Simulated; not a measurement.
# Si2Pt2Th, r2SCAN: a self-consistent calculation at fixed positions

Program: an electronic-structure code (development build), plane waves with its own PAW datasets. The cell matches entry 1538199 of the Crystallography Open Database, at 1.020 times its volume per atom.

## Input

Lengths are in Å, energies in eV and positions fractional. Keys for the starting density, mixing and convergence are left out.

```yaml
crystal:
  lattice:
    - [0.0, 4.28338, 0.0]
    - [4.28338, 0.0, 0.0]
    - [2.14169, 2.14169, -4.924714]
  atoms:
    - { symbol: Si, position: [0.375, 0.375, 0.25] }
    - { symbol: Si, position: [0.625, 0.625, 0.75] }
    - { symbol: Pt, position: [0.75, 0.25, 0.5] }
    - { symbol: Pt, position: [0.25, 0.75, 0.5] }
    - { symbol: Th, position: [0.0, 0.0, 0.0] }
kpoints:
  mp_grid: { grid: [5, 5, 4], shift: [0.0, 0.0, 0.5] }
magnetization:
  spin_polarized: false
scf:
  occupations: { method: fermi_dirac }
  lower_state_search: "off"
hamiltonian:
  pseudopotentials: { kind: paw }
  xc: r2scan
basis:
  ecutwfc: 500
```

## Result

- Free energy: -39601.6446 eV per cell, -7920.3289 eV per atom (its zero depends on the PAW datasets)
- Energy extrapolated to zero smearing: -39601.6004 eV per cell
- Valence electrons: 56
- k-points at the start of the run: 30
- Spin: not polarised

Electrons near each atom are the smooth valence density's integral over a sphere (radii in Å: Si 1.40, Pt 1.40, Th 1.40). The spheres may overlap, only waves up to 11 Å⁻¹ are summed, and the values aren't ionic charges.

| Atom | Electrons |
|---|---|
| Si 1 | 3.77 |
| Si 2 | 3.77 |
| Pt 3 | 17.28 |
| Pt 4 | 17.28 |
| Th 5 | 8.47 |

Long-wave Fourier components of the smooth valence density, as its integral over the cell times exp(-iG·r), in electrons:

| h k l | d, Å | Re | Im |
|---|---|---|---|
| 0 0 1 | 4.925 | -22.0 | 0.00 |
| 0 1 0 | 3.928 | 3.17 | 0.00 |
| 0 1 1 | 3.928 | 3.17 | 0.00 |
| 1 0 0 | 3.928 | 3.17 | 0.00 |
| 1 0 1 | 3.928 | 3.17 | 0.00 |
| 1 1 1 | 3.029 | -16.1 | 0.00 |
| 1 -1 0 | 3.029 | -16.1 | 0.00 |
| 0 1 2 | 2.606 | 3.54 | 0.00 |
| 0 1 -1 | 2.606 | 3.54 | 0.00 |
| 1 0 2 | 2.606 | 3.54 | 0.00 |
| 1 0 -1 | 2.606 | 3.54 | 0.00 |
| 1 1 0 | 2.580 | 21.2 | 0.00 |
| 1 1 2 | 2.580 | 21.2 | 0.00 |
| 1 -1 1 | 2.580 | 21.2 | 0.00 |

This state isn't known to be the ground state.
